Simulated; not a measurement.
# Ni4Nb4P8, r2SCAN: a self-consistent calculation at fixed positions

Program: an electronic-structure code (development build), plane waves with its own PAW datasets. The cell is disordered. It was generated, and needn't be a real material.

## Input

Lengths are in Å, energies in eV and positions fractional. Keys for the starting density, mixing and convergence are left out.

```yaml
crystal:
  lattice:
    - [5.868592, 0.875047, -1.300608]
    - [-0.36541, 6.191956, -0.420238]
    - [-0.322607, -0.340708, 6.872501]
  atoms:
    - { symbol: Ni, position: [0.694013, 0.892416, 0.553745] }
    - { symbol: Ni, position: [0.202862, 0.190405, 0.965404] }
    - { symbol: Ni, position: [0.423684, 0.215313, 0.309029] }
    - { symbol: Ni, position: [0.781939, 0.722591, 0.238228] }
    - { symbol: Nb, position: [0.579287, 0.941998, 0.915025] }
    - { symbol: Nb, position: [0.254481, 0.545371, 0.790825] }
    - { symbol: Nb, position: [0.880811, 0.145487, 0.348971] }
    - { symbol: Nb, position: [0.3166, 0.799258, 0.190304] }
    - { symbol: P, position: [0.711994, 0.538881, 0.837929] }
    - { symbol: P, position: [0.467683, 0.216235, 0.648709] }
    - { symbol: P, position: [0.604013, 0.536553, 0.427495] }
    - { symbol: P, position: [0.132785, 0.80424, 0.494396] }
    - { symbol: P, position: [0.09118, 0.457432, 0.267424] }
    - { symbol: P, position: [0.991344, 0.882429, 0.855081] }
    - { symbol: P, position: [0.846789, 0.206739, 0.741916] }
    - { symbol: P, position: [0.60726, 0.395637, 0.084866] }
kpoints:
  mp_grid: { grid: [3, 3, 3], shift: [0.5, 0.5, 0.5] }
magnetization:
  spin_polarized: false
scf:
  occupations: { method: fermi_dirac }
  lower_state_search: "off"
hamiltonian:
  pseudopotentials: { kind: paw }
  xc: r2scan
basis:
  ecutwfc: 500
```

## Result

- Free energy: -47708.6233 eV per cell, -2981.7890 eV per atom (its zero depends on the PAW datasets)
- Energy extrapolated to zero smearing: -47708.4523 eV per cell
- Valence electrons: 164
- k-points at the start of the run: 14
- Spin: not polarised

Electrons near each atom are the smooth valence density's integral over a sphere (radii in Å: Ni 1.38, Nb 1.40, P 1.39). The spheres may overlap, only waves up to 11 Å⁻¹ are summed, and the values aren't ionic charges.

| Atom | Electrons |
|---|---|
| Ni 1 | 17.96 |
| Ni 2 | 17.82 |
| Ni 3 | 17.97 |
| Ni 4 | 18.01 |
| Nb 5 | 11.29 |
| Nb 6 | 11.29 |
| Nb 7 | 11.21 |
| Nb 8 | 11.23 |
| P 9 | 4.84 |
| P 10 | 4.90 |
| P 11 | 4.74 |
| P 12 | 4.62 |
| P 13 | 4.55 |
| P 14 | 4.88 |
| P 15 | 5.13 |
| P 16 | 4.85 |

Long-wave Fourier components of the smooth valence density, as its integral over the cell times exp(-iG·r), in electrons:

| h k l | d, Å | Re | Im |
|---|---|---|---|
| 0 0 1 | 6.613 | 3.10 | -20.4 |
| 0 1 0 | 6.160 | 21.3 | 0.98 |
| 1 0 0 | 5.840 | -17.5 | 6.25 |
| 1 0 -1 | 5.073 | -3.33 | -29.7 |
| 0 1 -1 | 4.726 | -6.05 | -6.44 |
| 1 1 0 | 4.404 | -32.8 | 13.8 |
| 0 1 1 | 4.316 | -4.32 | -7.74 |
| 1 1 -1 | 4.202 | -1.07 | -26.5 |
| 1 -1 0 | 4.089 | 22.5 | 8.85 |
| 1 0 1 | 3.906 | 10.0 | -21.6 |
| 1 -1 -1 | 3.681 | 26.9 | 1.24 |
| 0 0 2 | 3.307 | -13.0 | 19.0 |
| 1 -1 1 | 3.305 | -18.6 | -14.1 |
| 1 1 1 | 3.293 | -8.14 | -12.2 |

This state isn't known to be the ground state.
